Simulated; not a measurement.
# Tm2Se2, r2SCAN: a self-consistent calculation at fixed positions

Program: an electronic-structure code (development build), plane waves with its own PAW datasets. The cell is a known structure type with other elements put in, at an estimated volume. It was generated, and needn't be a real material.

## Input

Lengths are in Å, energies in eV and positions fractional. Keys for the starting density, mixing and convergence are left out.

```yaml
crystal:
  lattice:
    - [5.90739671, 2.95369836, 2.95369836]
    - [2.95369836, 5.90739671, 2.95369836]
    - [2.95369836, 2.95369836, 5.90739671]
  atoms:
    - { symbol: Tm, position: [0.0, 0.0, 0.0], spin: 1.0 }
    - { symbol: Tm, position: [0.5, 0.5, 0.5], spin: 1.0 }
    - { symbol: Se, position: [0.25, 0.25, 0.25] }
    - { symbol: Se, position: [0.75, 0.75, 0.75] }
kpoints:
  mp_grid: { grid: [5, 5, 5], shift: [0.5, 0.5, 0.5] }
magnetization:
  spin_polarized: true
scf:
  occupations: { method: gaussian, width: 0.0548 }
hamiltonian:
  pseudopotentials: { kind: paw }
  xc: r2scan
basis:
  ecutwfc: 500
```

## Result

- Free energy: -36810.7291 eV per cell, -9202.6823 eV per atom (its zero depends on the PAW datasets)
- Energy extrapolated to zero smearing: -36810.7239 eV per cell
- Valence electrons: 78
- k-points at the start of the run: 19
- Spin: collinear
- Total spin moment of the cell: about 2.3 μB

Electrons near each atom are the smooth valence density's integral over a sphere (radii in Å: Tm 1.40, Se 1.40). The spheres may overlap, only waves up to 11 Å⁻¹ are summed, and the values aren't ionic charges. The spin moments are the program's own, from other spheres that don't overlap.

| Atom | Electrons | Spin moment, μB |
|---|---|---|
| Tm 1 | 20.83 | 1.22 |
| Tm 2 | 20.83 | 1.22 |
| Se 3 | 15.23 | -0.01 |
| Se 4 | 15.23 | -0.01 |

Long-wave Fourier components of the smooth valence density, as its integral over the cell times exp(-iG·r), in electrons:

| h k l | d, Å | Re | Im |
|---|---|---|---|
| 2 2 2 | 3.411 | 10.1 | 0.00 |
| 0 1 1 | 3.411 | 10.1 | 0.00 |
| 1 0 1 | 3.411 | 10.1 | 0.00 |
| 1 1 0 | 3.411 | 10.1 | 0.00 |
| 1 1 2 | 2.954 | 53.0 | 0.00 |
| 1 2 1 | 2.954 | 53.0 | 0.00 |
| 2 1 1 | 2.954 | 53.0 | 0.00 |
| 2 3 3 | 2.089 | 40.6 | 0.00 |
| 3 2 3 | 2.089 | 40.6 | 0.00 |
| 3 3 2 | 2.089 | 40.6 | 0.00 |
| 0 1 -1 | 2.089 | 40.6 | 0.00 |
| 1 0 -1 | 2.089 | 40.6 | 0.00 |
| 1 -1 0 | 2.089 | 40.6 | 0.00 |
| 3 3 4 | 1.781 | 7.11 | 0.00 |

This state isn't known to be the ground state. An open f shell has many self-consistent states, and a run often ends in a higher one.
